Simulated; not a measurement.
# AgMn3N, HSE06: a self-consistent calculation at fixed positions

Program: an electronic-structure code (development build), plane waves with its own PAW datasets. The cell is a known structure type with other elements put in, then strained and with its atoms displaced. It was generated, and needn't be a real material.

## Input

Lengths are in Å, energies in eV and positions fractional. Keys for the starting density, mixing and convergence are left out.

```yaml
crystal:
  lattice:
    - [4.032494, 0.041623, 0.079261]
    - [0.041623, 4.13976, -0.066793]
    - [0.079261, -0.066793, 4.090916]
  atoms:
    - { symbol: Ag, position: [0.027539, 0.996542, 0.002704] }
    - { symbol: Mn, position: [0.018995, 0.48166, 0.495863], spin: 4.5 }
    - { symbol: Mn, position: [0.487808, 0.028864, 0.489067], spin: 4.5 }
    - { symbol: Mn, position: [0.496495, 0.501854, 0.012816], spin: 4.5 }
    - { symbol: "N", position: [0.4942, 0.489111, 0.481492] }
kpoints:
  mp_grid: { grid: [3, 3, 3], shift: [0, 0, 0] }
magnetization:
  spin_polarized: true
scf:
  occupations: { method: fermi_dirac }
hamiltonian:
  pseudopotentials: { kind: paw }
  xc: hse06
basis:
  ecutwfc: 420
```

## Result

The hybrid ran on the mesh above. Its free energy and density were then corrected to a 5×4×5 mesh, by adding the change that a PBE run showed between the two meshes.

- Free energy: -19672.5860 eV per cell, -3934.5172 eV per atom (its zero depends on the PAW datasets)
- Valence electrons: 69
- k-points at the start of the run: 14
- Spin: collinear
- Total spin moment of the cell: about 4.3 μB

Electrons near each atom are the smooth valence density's integral over a sphere (radii in Å: Ag 1.40, Mn 1.40, N 1.02). The spheres may overlap, only waves up to 11 Å⁻¹ are summed, and the values aren't ionic charges. The spin moments are the program's own, from other spheres that don't overlap.

| Atom | Electrons | Spin moment, μB |
|---|---|---|
| Ag 1 | 18.27 | 0.03 |
| Mn 2 | 14.56 | -3.45 |
| Mn 3 | 14.49 | 3.54 |
| Mn 4 | 14.48 | 3.56 |
| N 5 | 5.12 | -0.05 |

Long-wave Fourier components of the smooth valence density, as its integral over the cell times exp(-iG·r), in electrons:

| h k l | d, Å | Re | Im |
|---|---|---|---|
| 0 1 0 | 4.137 | -1.08 | -3.40 |
| 0 0 1 | 4.087 | -0.94 | -2.85 |
| 1 0 0 | 4.029 | -1.20 | -5.37 |
| 0 1 -1 | 2.957 | 5.93 | 3.07 |
| 1 0 1 | 2.928 | 5.25 | 1.21 |
| 1 1 0 | 2.918 | 5.43 | -0.28 |
| 0 1 1 | 2.861 | 5.40 | 4.18 |
| 1 -1 0 | 2.856 | 5.80 | -2.36 |
| 1 0 -1 | 2.814 | 5.33 | -1.63 |
| 1 -1 1 | 2.399 | 33.2 | -1.82 |
| 1 1 1 | 2.381 | 33.8 | -3.09 |
| 1 1 -1 | 2.369 | 33.4 | -2.33 |
| 1 -1 -1 | 2.287 | 32.1 | -0.96 |
| 0 2 0 | 2.069 | 33.6 | -0.50 |

This state isn't known to be the ground state.
